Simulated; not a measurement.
# Ti2As2Te2, HSE06: a self-consistent calculation at fixed positions

Program: an electronic-structure code (development build), plane waves with its own PAW datasets. The cell is strained, with displaced atoms. It was generated, and needn't be a real material.

## Input

Lengths are in Å, energies in eV and positions fractional. Keys for the starting density, mixing and convergence are left out.

```yaml
crystal:
  lattice:
    - [-0.170431, 5.121354, 0.002361]
    - [3.488772, -0.11601, 0.035833]
    - [1.595016, 2.499795, -6.301599]
  atoms:
    - { symbol: Ti, position: [0.073717, 0.535396, 0.762329] }
    - { symbol: Ti, position: [0.851501, 0.375593, 0.248532] }
    - { symbol: As, position: [0.23826, 0.927537, 0.015541] }
    - { symbol: As, position: [0.761175, 0.075823, 0.001832] }
    - { symbol: Te, position: [0.268801, 0.366851, 0.41015] }
    - { symbol: Te, position: [0.726303, 0.73826, 0.587043] }
kpoints:
  mp_grid: { grid: [2, 3, 2], shift: [0, 0, 0] }
magnetization:
  spin_polarized: false
scf:
  occupations: { method: fermi_dirac }
hamiltonian:
  pseudopotentials: { kind: paw }
  xc: hse06
basis:
  ecutwfc: 420
```

## Result

The hybrid ran on the mesh above. Its free energy and density were then corrected to a 4×5×3 mesh, by adding the change that a PBE run showed between the two meshes.

- Free energy: -28683.0096 eV per cell, -4780.5016 eV per atom (its zero depends on the PAW datasets)
- Valence electrons: 86
- k-points at the start of the run: 8
- Spin: not polarised

Electrons near each atom are the smooth valence density's integral over a sphere (radii in Å: Ti 1.40, As 1.40, Te 1.40). The spheres may overlap, only waves up to 11 Å⁻¹ are summed, and the values aren't ionic charges.

| Atom | Electrons |
|---|---|
| Ti 1 | 11.37 |
| Ti 2 | 11.18 |
| As 3 | 14.19 |
| As 4 | 14.59 |
| Te 5 | 14.31 |
| Te 6 | 14.32 |

Long-wave Fourier components of the smooth valence density, as its integral over the cell times exp(-iG·r), in electrons:

| h k l | d, Å | Re | Im |
|---|---|---|---|
| 0 0 1 | 6.320 | 4.23 | -1.70 |
| 1 0 0 | 4.743 | 12.7 | 3.39 |
| 1 0 1 | 4.737 | 3.11 | 2.26 |
| 0 1 0 | 3.375 | -1.82 | -1.51 |
| 0 1 1 | 3.340 | 8.68 | -2.37 |
| 1 0 -1 | 3.255 | 6.19 | -2.24 |
| 1 0 2 | 3.248 | 5.57 | -1.23 |
| 0 0 2 | 3.160 | 14.2 | -1.09 |
| 1 -1 0 | 2.972 | -5.00 | 6.64 |
| 1 1 1 | 2.793 | 14.5 | -11.9 |
| 0 1 -1 | 2.712 | 35.1 | -2.17 |
| 1 -1 1 | 2.706 | -22.0 | -3.43 |
| 1 -1 -1 | 2.672 | -19.6 | -5.75 |
| 0 1 2 | 2.658 | 38.0 | -3.10 |

This state isn't known to be the ground state.
